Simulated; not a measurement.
# Y2Tl2, PBE: a self-consistent calculation at fixed positions

Program: an electronic-structure code (development build), plane waves with its own PAW datasets. The cell is strained, with displaced atoms. It was generated, and needn't be a real material.

## Input

Lengths are in Å, energies in eV and positions fractional. Keys for the starting density, mixing and convergence are left out.

```yaml
crystal:
  lattice:
    - [7.465224, 0.066964, 0.074227]
    - [0.033482, 3.757631, 0.035371]
    - [0.037114, 0.035371, 3.82496]
  atoms:
    - { symbol: "Y", position: [0.258004, 0.502702, 0.460803] }
    - { symbol: "Y", position: [0.746502, 0.474466, 0.469441] }
    - { symbol: Tl, position: [0.976794, 0.027242, 0.023831] }
    - { symbol: Tl, position: [0.473752, 0.034325, 0.998851] }
kpoints:
  mp_grid: { grid: [3, 5, 5], shift: [0.0, 0.0, 0.0] }
magnetization:
  spin_polarized: false
scf:
  occupations: { method: gaussian, width: 0.2121 }
  lower_state_search: "off"
hamiltonian:
  pseudopotentials: { kind: paw }
  xc: pbe
basis:
  ecutwfc: 420
```

## Result

- Free energy: -30586.8698 eV per cell, -7646.7175 eV per atom (its zero depends on the PAW datasets)
- Energy extrapolated to zero smearing: -30586.8416 eV per cell
- Valence electrons: 48
- k-points at the start of the run: 38
- Spin: not polarised

Electrons near each atom are the smooth valence density's integral over a sphere (radii in Å: Y 1.40, Tl 1.40). The spheres may overlap, only waves up to 11 Å⁻¹ are summed, and the values aren't ionic charges.

| Atom | Electrons |
|---|---|
| Y 1 | 8.87 |
| Y 2 | 8.86 |
| Tl 3 | 11.43 |
| Tl 4 | 11.46 |

Long-wave Fourier components of the smooth valence density, as its integral over the cell times exp(-iG·r), in electrons:

| h k l | d, Å | Re | Im |
|---|---|---|---|
| 1 0 0 | 7.463 | -0.65 | -0.21 |
| 0 0 1 | 3.824 | 4.27 | -4.15 |
| 0 1 0 | 3.757 | 3.79 | -4.25 |
| 2 0 0 | 3.732 | 3.24 | 5.61 |
| 1 0 1 | 3.430 | 0.22 | -1.36 |
| 1 1 0 | 3.380 | 1.49 | 0.29 |
| 1 0 -1 | 3.377 | 0.49 | 0.88 |
| 1 -1 0 | 3.332 | -0.45 | -0.41 |
| 0 1 1 | 2.705 | 20.5 | -0.58 |
| 2 0 1 | 2.697 | 20.7 | 4.60 |
| 2 1 0 | 2.671 | 20.8 | 1.79 |
| 0 1 -1 | 2.655 | 20.5 | -2.74 |
| 2 0 -1 | 2.645 | 19.5 | 2.24 |
| 2 -1 0 | 2.624 | 19.0 | 4.79 |

This state isn't known to be the ground state.
